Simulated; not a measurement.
# Ca2H2I2, PBE: a self-consistent calculation at fixed positions

Program: an electronic-structure code (development build), plane waves with its own PAW datasets. The cell is strained, with displaced atoms. It was generated, and needn't be a real material.

## Input

Lengths are in Å, energies in eV and positions fractional. Keys for the starting density, mixing and convergence are left out.

```yaml
crystal:
  lattice:
    - [4.071545, -0.007076, 0.020975]
    - [-0.007076, 4.023148, 0.004929]
    - [0.046066, 0.010825, 8.776153]
  atoms:
    - { symbol: Ca, position: [0.005776, 0.502639, 0.145011] }
    - { symbol: Ca, position: [0.51057, 0.013317, 0.829259] }
    - { symbol: H, position: [0.986911, 0.021659, 0.003473] }
    - { symbol: H, position: [0.496585, 0.528361, 0.999971] }
    - { symbol: I, position: [0.002166, 0.522635, 0.682149] }
    - { symbol: I, position: [0.484093, 0.995559, 0.314067] }
kpoints:
  mp_grid: { grid: [5, 5, 2], shift: [0.0, 0.0, 0.0] }
magnetization:
  spin_polarized: false
scf:
  occupations: { method: methfessel_paxton, width: 0.2443 }
  lower_state_search: "off"
hamiltonian:
  pseudopotentials: { kind: paw }
  xc: pbe
basis:
  ecutwfc: 420
```

## Result

- Free energy: -18697.7250 eV per cell, -3116.2875 eV per atom (its zero depends on the PAW datasets)
- Energy extrapolated to zero smearing: -18697.7250 eV per cell
- Valence electrons: 56
- k-points at the start of the run: 26
- Spin: not polarised

Electrons near each atom are the smooth valence density's integral over a sphere (radii in Å: Ca 1.40, H 0.66, I 1.40). The spheres may overlap, only waves up to 11 Å⁻¹ are summed, and the values aren't ionic charges.

| Atom | Electrons |
|---|---|
| Ca 1 | 8.39 |
| Ca 2 | 8.38 |
| H 3 | 0.64 |
| H 4 | 0.63 |
| I 5 | 15.18 |
| I 6 | 15.17 |

Long-wave Fourier components of the smooth valence density, as its integral over the cell times exp(-iG·r), in electrons:

| h k l | d, Å | Re | Im |
|---|---|---|---|
| 0 0 1 | 8.776 | -0.85 | 0.59 |
| 0 0 2 | 4.388 | -21.4 | -1.36 |
| 1 0 0 | 4.071 | 0.07 | -1.17 |
| 0 1 0 | 4.023 | 0.11 | 1.71 |
| 1 0 1 | 3.708 | -0.92 | 11.6 |
| 1 0 -1 | 3.679 | 2.12 | -10.2 |
| 0 1 1 | 3.661 | -1.34 | -11.8 |
| 0 1 -1 | 3.654 | -0.01 | 9.83 |
| 1 0 2 | 3.000 | 2.08 | -24.4 |
| 1 0 -2 | 2.969 | 1.83 | 25.5 |
| 0 1 2 | 2.969 | -0.69 | 23.8 |
| 0 1 -2 | 2.962 | -3.37 | -25.5 |
| 0 0 3 | 2.925 | 9.63 | -2.02 |
| 1 -1 0 | 2.867 | -28.5 | -1.60 |

This state isn't known to be the ground state.
